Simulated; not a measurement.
# ZnF6Fe, PBE with spin-orbit coupling: a self-consistent calculation at fixed positions

Program: an electronic-structure code (development build), plane waves with its own PAW datasets. The cell is a known structure type with other elements put in, at an estimated volume. It was generated, and needn't be a real material.

## Input

Lengths are in Å, energies in eV and positions fractional. Keys for the starting density, mixing and convergence are left out.

```yaml
crystal:
  lattice:
    - [4.944477, 0.0, 0.0]
    - [-2.472239, 4.282044, 0.0]
    - [-2.472239, 1.427348, 4.360856]
  atoms:
    - { symbol: Zn, position: [0.5, 0.5, 0.5] }
    - { symbol: F, position: [0.421, 0.981, 0.249] }
    - { symbol: F, position: [0.019, 0.191, 0.249] }
    - { symbol: F, position: [0.809, 0.579, 0.249] }
    - { symbol: F, position: [0.579, 0.019, 0.751] }
    - { symbol: F, position: [0.981, 0.809, 0.751] }
    - { symbol: F, position: [0.191, 0.421, 0.751] }
    - { symbol: Fe, position: [0.0, 0.0, 0.0], spin: 4, spin_axis: [-0.61602, 0.56337, 0.55057] }
kpoints:
  mp_grid: { grid: [5, 5, 4], shift: [0.5, 0.5, 0.5] }
magnetization:
  noncollinear: true
  spin_orbit: true
scf:
  occupations: { method: fermi_dirac }
hamiltonian:
  pseudopotentials: { kind: paw_fr }
  xc: pbe
basis:
  ecutwfc: 420
```

## Result

- Free energy: -12648.3627 eV per cell, -1581.0453 eV per atom (its zero depends on the PAW datasets)
- Energy extrapolated to zero smearing: -12648.2969 eV per cell
- Valence electrons: 70
- k-points at the start of the run: 50
- Spin: spinor wavefunctions
- Total spin moment of the cell: about (-2.8, 2.7, 0.5) μB

Electrons near each atom are the smooth valence density's integral over a sphere (radii in Å: Zn 1.40, F 0.96, Fe 1.40). The spheres may overlap, only waves up to 11 Å⁻¹ are summed, and the values aren't ionic charges. The spin moments are the program's own, under a smooth weight round each atom that overlaps its neighbours', so an atom can show some of a neighbour's spin and they needn't add up to the total.

| Atom | Electrons | Spin moment (x, y, z), μB |
|---|---|---|
| Zn 1 | 10.73 | -0.02, 0.01, 0.00 |
| F 2 | 6.66 | -0.19, 0.18, 0.04 |
| F 3 | 6.66 | -0.19, 0.19, 0.04 |
| F 4 | 6.65 | -0.19, 0.18, 0.04 |
| F 5 | 6.66 | -0.19, 0.18, 0.04 |
| F 6 | 6.66 | -0.19, 0.19, 0.04 |
| F 7 | 6.65 | -0.19, 0.18, 0.04 |
| Fe 8 | 16.61 | -2.28, 2.18, 0.43 |

Long-wave Fourier components of the smooth valence density, as its integral over the cell times exp(-iG·r), in electrons:

| h k l | d, Å | Re | Im |
|---|---|---|---|
| 0 0 1 | 4.361 | 3.59 | 0.00 |
| 0 1 0 | 4.070 | 9.11 | 0.00 |
| 1 -1 -1 | 4.070 | 9.10 | 0.00 |
| 1 0 0 | 4.070 | 9.11 | 0.00 |
| 0 1 1 | 3.583 | 17.1 | 0.00 |
| 1 -1 0 | 3.583 | 17.1 | 0.00 |
| 1 0 -1 | 3.583 | 17.1 | 0.00 |
| 0 1 -1 | 2.599 | 21.3 | 0.00 |
| 1 -1 -2 | 2.599 | 21.3 | 0.00 |
| 1 0 1 | 2.599 | 21.3 | 0.00 |
| 1 -2 -1 | 2.472 | 4.55 | 0.00 |
| 1 1 0 | 2.472 | 4.55 | 0.00 |
| 2 -1 -1 | 2.472 | 4.55 | 0.00 |
| 0 1 2 | 2.233 | -2.23 | 0.00 |

A later search on this cell and these settings reached a state 1.0 meV per atom lower, so the state above isn't the ground state.
